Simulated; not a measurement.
# Tm2H4, PBE: a self-consistent calculation at fixed positions

Program: an electronic-structure code (development build), plane waves with its own PAW datasets. The cell is a known structure type with other elements put in, then strained and with its atoms displaced. It was generated, and needn't be a real material.

## Input

Lengths are in Å, energies in eV and positions fractional. Keys for the starting density, mixing and convergence are left out.

```yaml
crystal:
  lattice:
    - [-0.001245, 3.237697, 3.245588]
    - [3.250476, -0.002276, 3.246619]
    - [3.24024, 3.228492, 0.00796]
  atoms:
    - { symbol: Tm, position: [0.015502, 0.985856, 0.048657] }
    - { symbol: Tm, position: [0.238056, 0.252736, 0.250514] }
    - { symbol: H, position: [0.617236, 0.645496, 0.617292] }
    - { symbol: H, position: [0.094353, 0.626768, 0.655865] }
    - { symbol: H, position: [0.631527, 0.644237, 0.102937] }
    - { symbol: H, position: [0.586905, 0.106324, 0.641023] }
kpoints:
  mp_grid: { grid: [5, 5, 5], shift: [0.5, 0.0, 0.5] }
magnetization:
  spin_polarized: false
scf:
  occupations: { method: fermi_dirac }
  lower_state_search: "off"
hamiltonian:
  pseudopotentials: { kind: paw }
  xc: pbe
basis:
  ecutwfc: 420
```

## Result

- Free energy: -25884.2016 eV per cell, -4314.0336 eV per atom (its zero depends on the PAW datasets)
- Energy extrapolated to zero smearing: -25883.9055 eV per cell
- Valence electrons: 50
- k-points at the start of the run: 63
- Spin: not polarised

Electrons near each atom are the smooth valence density's integral over a sphere (radii in Å: Tm 1.40, H 0.66). The spheres may overlap, only waves up to 11 Å⁻¹ are summed, and the values aren't ionic charges.

| Atom | Electrons |
|---|---|
| Tm 1 | 21.02 |
| Tm 2 | 21.00 |
| H 3 | 0.56 |
| H 4 | 0.56 |
| H 5 | 0.56 |
| H 6 | 0.57 |

Long-wave Fourier components of the smooth valence density, as its integral over the cell times exp(-iG·r), in electrons:

| h k l | d, Å | Re | Im |
|---|---|---|---|
| 0 1 0 | 3.747 | 16.3 | -14.7 |
| 1 0 0 | 3.746 | 17.6 | -18.2 |
| 1 1 1 | 3.744 | 14.7 | 10.8 |
| 0 0 1 | 3.732 | 15.8 | -21.5 |
| 0 1 1 | 3.246 | -0.60 | -3.23 |
| 1 1 0 | 3.242 | -0.54 | -1.16 |
| 1 0 1 | 3.234 | -1.15 | -7.70 |
| 1 2 1 | 2.297 | 26.0 | -2.66 |
| 1 -1 0 | 2.295 | 26.1 | -1.28 |
| 2 1 1 | 2.292 | 25.1 | -3.42 |
| 1 0 -1 | 2.291 | 26.1 | 3.82 |
| 0 1 -1 | 2.287 | 25.3 | 4.89 |
| 1 1 2 | 2.287 | 23.8 | -7.05 |
| 0 2 1 | 1.960 | 12.4 | 10.5 |

This state isn't known to be the ground state.
